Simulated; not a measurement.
# Ni2Na2F6, r2SCAN +U: a self-consistent calculation at fixed positions

Program: an electronic-structure code (development build), plane waves with its own PAW datasets. The cell is a known structure type with other elements put in, then strained and with its atoms displaced. It was generated, and needn't be a real material.

## Input

Lengths are in Å, energies in eV and positions fractional. Keys for the starting density, mixing and convergence are left out.

```yaml
crystal:
  lattice:
    - [2.803556, 4.955476, -0.037773]
    - [-2.826811, 4.968902, -0.007175]
    - [-0.025637, -0.021743, 4.73979]
  atoms:
    - { symbol: Ni, position: [0.012343, 0.997174, 0.998415], spin: 2.0 }
    - { symbol: Ni, position: [0.997666, 0.003987, 0.511829], spin: 2.0 }
    - { symbol: Na, position: [0.346154, 0.324892, 0.757371] }
    - { symbol: Na, position: [0.667251, 0.664678, 0.257474] }
    - { symbol: F, position: [0.861814, 0.848837, 0.247625] }
    - { symbol: F, position: [0.147189, 0.710858, 0.730378] }
    - { symbol: F, position: [0.293698, 0.845498, 0.239464] }
    - { symbol: F, position: [0.146233, 0.143563, 0.761938] }
    - { symbol: F, position: [0.848404, 0.286389, 0.257021] }
    - { symbol: F, position: [0.71507, 0.155518, 0.762474] }
kpoints:
  mp_grid: { grid: [4, 4, 4], shift: [0.0, 0.0, 0.0] }
magnetization:
  spin_polarized: true
scf:
  occupations: { method: fermi_dirac, width: 0.0117 }
  lower_state_search: "off"
hamiltonian:
  pseudopotentials: { kind: paw }
  xc: r2scan
  hubbard:
    projectors: all-electron-ortho-atomic
    sites: [{ species: Ni, l: d, u_eff: 3.39 }]
basis:
  ecutwfc: 500
```

## Result

- Free energy: -19527.9973 eV per cell, -1952.7997 eV per atom (its zero depends on the PAW datasets)
- Energy extrapolated to zero smearing: -19527.9973 eV per cell
- Valence electrons: 96
- k-points at the start of the run: 36
- Spin: collinear
- Total spin moment of the cell: about 4.0 μB

Electrons near each atom are the smooth valence density's integral over a sphere (radii in Å: Ni 1.38, Na 1.40, F 0.96). The spheres may overlap, only waves up to 11 Å⁻¹ are summed, and the values aren't ionic charges. The spin moments are the program's own, from other spheres that don't overlap.

| Atom | Electrons | Spin moment, μB |
|---|---|---|
| Ni 1 | 19.34 | 1.66 |
| Ni 2 | 19.22 | 1.66 |
| Na 3 | 9.44 | 0.00 |
| Na 4 | 9.50 | 0.00 |
| F 5 | 6.85 | 0.07 |
| F 6 | 6.90 | 0.08 |
| F 7 | 6.90 | 0.07 |
| F 8 | 6.90 | 0.08 |
| F 9 | 6.88 | 0.07 |
| F 10 | 6.91 | 0.08 |

Long-wave Fourier components of the smooth valence density, as the integral over the cell of the density times exp(-iG·r), in electrons:

| h k l | d, Å | Re | Im |
|---|---|---|---|
| 1 1 0 | 4.962 | 38.0 | -1.10 |
| 0 1 0 | 4.907 | 36.1 | -0.20 |
| 1 0 0 | 4.887 | 35.9 | -0.64 |
| 0 0 1 | 4.739 | 0.48 | 1.22 |
| 1 1 -1 | 3.443 | 18.5 | -2.16 |
| 1 0 -1 | 3.426 | -19.7 | -2.58 |
| 0 1 1 | 3.417 | 21.2 | 0.94 |
| 1 1 1 | 3.412 | -18.8 | 0.54 |
| 0 1 -1 | 3.401 | -18.9 | -2.43 |
| 1 0 1 | 3.379 | 18.6 | -0.81 |
| 1 2 0 | 2.858 | 30.3 | -1.61 |
| 2 1 0 | 2.846 | 30.4 | -1.20 |
| 1 -1 0 | 2.815 | 29.6 | -2.02 |
| 2 2 0 | 2.481 | 6.36 | -1.57 |

This state isn't known to be the ground state.
